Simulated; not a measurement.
# DyO6C3H3, PBE: a self-consistent calculation at fixed positions

Program: an electronic-structure code (development build), plane waves with its own PAW datasets. The cell is strained, with displaced atoms. It was generated, and needn't be a real material.

## Input

Lengths are in Å, energies in eV and positions fractional. Keys for the starting density, mixing and convergence are left out.

```yaml
crystal:
  lattice:
    - [5.175917, 3.027631, 1.329048]
    - [-5.15002, 2.950338, 1.402865]
    - [-0.05399, -5.905219, 1.200393]
  atoms:
    - { symbol: Dy, position: [0.063799, 0.059656, 0.063042] }
    - { symbol: O, position: [0.183062, 0.183893, 0.7826] }
    - { symbol: O, position: [0.781226, 0.181689, 0.181581] }
    - { symbol: O, position: [0.180732, 0.783112, 0.182698] }
    - { symbol: O, position: [0.488305, 0.489303, 0.734225] }
    - { symbol: O, position: [0.731309, 0.48212, 0.481968] }
    - { symbol: O, position: [0.478281, 0.732724, 0.480008] }
    - { symbol: C, position: [0.453247, 0.453865, 0.914324] }
    - { symbol: C, position: [0.915663, 0.450768, 0.451936] }
    - { symbol: C, position: [0.453256, 0.912806, 0.45368] }
    - { symbol: H, position: [0.69561, 0.68806, 0.209855] }
    - { symbol: H, position: [0.212917, 0.697867, 0.701612] }
    - { symbol: H, position: [0.697119, 0.213978, 0.690593] }
kpoints:
  mp_grid: { grid: [5, 5, 5], shift: [0.5, 0.0, 0.5] }
magnetization:
  spin_polarized: false
scf:
  occupations: { method: fermi_dirac }
  lower_state_search: "off"
hamiltonian:
  pseudopotentials: { kind: paw }
  xc: pbe
basis:
  ecutwfc: 420
```

## Result

- Free energy: -14808.8116 eV per cell, -1139.1394 eV per atom (its zero depends on the PAW datasets)
- Energy extrapolated to zero smearing: -14808.4032 eV per cell
- Valence electrons: 71
- k-points at the start of the run: 63
- Spin: not polarised

Electrons near each atom are the smooth valence density's integral over a sphere (radii in Å: Dy 1.40, O 0.95, C 1.06, H 0.66). The spheres may overlap, only waves up to 11 Å⁻¹ are summed, and the values aren't ionic charges.

| Atom | Electrons |
|---|---|
| Dy 1 | 17.76 |
| O 2 | 6.01 |
| O 3 | 6.06 |
| O 4 | 6.07 |
| O 5 | 5.96 |
| O 6 | 5.93 |
| O 7 | 6.03 |
| C 8 | 5.70 |
| C 9 | 5.74 |
| C 10 | 5.98 |
| H 11 | 0.93 |
| H 12 | 0.90 |
| H 13 | 0.88 |

Long-wave Fourier components of the smooth valence density, as its integral over the cell times exp(-iG·r), in electrons:

| h k l | d, Å | Re | Im |
|---|---|---|---|
| 1 0 -1 | 5.174 | 15.0 | 0.04 |
| 1 -1 0 | 5.162 | 14.7 | -0.40 |
| 0 1 -1 | 5.106 | 14.8 | 0.41 |
| 0 1 0 | 3.635 | 4.85 | -4.80 |
| 1 0 0 | 3.609 | 4.72 | -5.24 |
| 0 0 1 | 3.546 | 4.82 | -5.29 |
| 1 1 -1 | 3.000 | 15.1 | 11.0 |
| 2 -1 -1 | 2.996 | -0.68 | 0.55 |
| 1 1 -2 | 2.963 | -0.69 | -0.62 |
| 1 -2 1 | 2.956 | -0.66 | -1.76 |
| 1 -1 -1 | 2.950 | 15.6 | -11.0 |
| 1 -1 1 | 2.897 | 14.9 | 10.1 |
| 0 2 -1 | 2.595 | 4.75 | -13.3 |
| 2 0 -1 | 2.593 | 4.56 | -13.8 |

This state isn't known to be the ground state.
